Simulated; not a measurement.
# Ru2As4, PBE: a self-consistent calculation at fixed positions

Program: an electronic-structure code (development build), plane waves with its own PAW datasets. The cell is a known structure type with other elements put in, at an estimated volume. It was generated, and needn't be a real material.

## Input

Lengths are in Å, energies in eV and positions fractional. Keys for the starting density, mixing and convergence are left out.

```yaml
crystal:
  lattice:
    - [5.43211, 0.0, 0.0]
    - [0.0, 6.213574, 0.0]
    - [0.0, 0.0, 3.024174]
  atoms:
    - { symbol: Ru, position: [0.0, 0.0, 0.0] }
    - { symbol: Ru, position: [0.5, 0.5, 0.5] }
    - { symbol: As, position: [0.1701, 0.3671, 0.0] }
    - { symbol: As, position: [0.8299, 0.6329, 0.0] }
    - { symbol: As, position: [0.6701, 0.1329, 0.5] }
    - { symbol: As, position: [0.3299, 0.8671, 0.5] }
kpoints:
  mp_grid: { grid: [4, 3, 6], shift: [0.0, 0.0, 0.0] }
magnetization:
  spin_polarized: false
scf:
  occupations: { method: tetrahedron }
  lower_state_search: "off"
hamiltonian:
  pseudopotentials: { kind: paw }
  xc: pbe
basis:
  ecutwfc: 420
```

## Result

- Free energy: -31184.1962 eV per cell, -5197.3660 eV per atom (its zero depends on the PAW datasets)
- Valence electrons: 92
- k-points at the start of the run: 24
- Spin: not polarised

Electrons near each atom are the smooth valence density's integral over a sphere (radii in Å: Ru 1.40, As 1.40). The spheres may overlap, only waves up to 11 Å⁻¹ are summed, and the values aren't ionic charges.

| Atom | Electrons |
|---|---|
| Ru 1 | 15.42 |
| Ru 2 | 15.42 |
| As 3 | 14.27 |
| As 4 | 14.27 |
| As 5 | 14.27 |
| As 6 | 14.27 |

Long-wave Fourier components of the smooth valence density, as its integral over the cell times exp(-iG·r), in electrons:

| h k l | d, Å | Re | Im |
|---|---|---|---|
| 1 1 0 | 4.090 | 8.84 | 0.00 |
| 1 -1 0 | 4.090 | 8.84 | 0.00 |
| 0 2 0 | 3.107 | 15.8 | 0.00 |
| 0 1 1 | 2.719 | -7.58 | 0.00 |
| 0 1 -1 | 2.719 | -7.58 | 0.00 |
| 2 0 0 | 2.716 | -2.64 | 0.00 |
| 1 2 0 | 2.697 | 32.3 | 0.00 |
| 1 -2 0 | 2.697 | -32.3 | 0.00 |
| 1 0 1 | 2.642 | 34.8 | 0.00 |
| 1 0 -1 | 2.642 | 34.8 | 0.00 |
| 2 1 0 | 2.489 | -21.9 | 0.00 |
| 2 -1 0 | 2.489 | 21.9 | 0.00 |
| 1 1 1 | 2.432 | -22.3 | 0.00 |
| 1 1 -1 | 2.432 | -22.3 | 0.00 |

This state isn't known to be the ground state.
